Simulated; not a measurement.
# CH4, HSE06: a self-consistent calculation at fixed positions

Program: an electronic-structure code (development build), plane waves with its own PAW datasets. The system is an isolated atom, molecule or cluster in a periodic box.

## Input

Lengths are in Å, energies in eV and positions fractional. Keys for the starting density, mixing and convergence are left out.

```yaml
crystal:
  lattice:
    - [13.53207, 0.0, 0.0]
    - [0.0, 13.408708, 0.0]
    - [0.0, 0.0, 13.47589]
  atoms:
    - { symbol: C, position: [0.508338825, 0.520991078, 0.515254151] }
    - { symbol: H, position: [0.505018893, 0.443353257, 0.534090564] }
    - { symbol: H, position: [0.560688466, 0.556646743, 0.558856989] }
    - { symbol: H, position: [0.523907569, 0.528240162, 0.441143011] }
    - { symbol: H, position: [0.439311534, 0.55505886, 0.527990465] }
kpoints:
  mp_grid: { grid: [1, 1, 1], shift: [0, 0, 0] }
magnetization:
  spin_polarized: false
scf:
  occupations: { method: fixed }
hamiltonian:
  pseudopotentials: { kind: paw }
  xc: hse06
basis:
  ecutwfc: 420
```

## Result

- Free energy: -315.7488 eV per cell, -63.1498 eV per atom (its zero depends on the PAW datasets)
- Valence electrons: 8
- k-points at the start of the run: 1
- Spin: not polarised

Electrons near each atom are the smooth valence density's integral over a sphere (radii in Å: C 1.06, H 0.66). The spheres may overlap, only waves up to 11 Å⁻¹ are summed, and the values aren't ionic charges.

| Atom | Electrons |
|---|---|
| C 1 | 4.80 |
| H 2 | 0.90 |
| H 3 | 0.94 |
| H 4 | 0.96 |
| H 5 | 0.92 |

Long-wave Fourier components of the smooth valence density, as its integral over the cell times exp(-iG·r), in electrons:

| h k l | d, Å | Re | Im |
|---|---|---|---|
| 1 0 0 | 13.532 | -7.66 | 0.38 |
| 0 0 1 | 13.476 | -7.63 | 0.75 |
| 0 1 0 | 13.409 | -7.59 | 1.01 |
| 1 0 1 | 9.549 | 7.27 | -1.05 |
| 1 0 -1 | 9.549 | 7.35 | 0.36 |
| 1 1 0 | 9.525 | 7.22 | -1.31 |
| 1 -1 0 | 9.525 | 7.31 | 0.58 |
| 0 1 1 | 9.505 | 7.15 | -1.66 |
| 0 1 -1 | 9.505 | 7.33 | -0.26 |
| 1 1 1 | 7.778 | -6.79 | 1.87 |
| 1 1 -1 | 7.778 | -7.01 | 0.59 |
| 1 -1 1 | 7.778 | -7.03 | 0.10 |
| 1 -1 -1 | 7.778 | -6.93 | -1.23 |
| 2 0 0 | 6.766 | 6.73 | -0.70 |

This state isn't known to be the ground state.
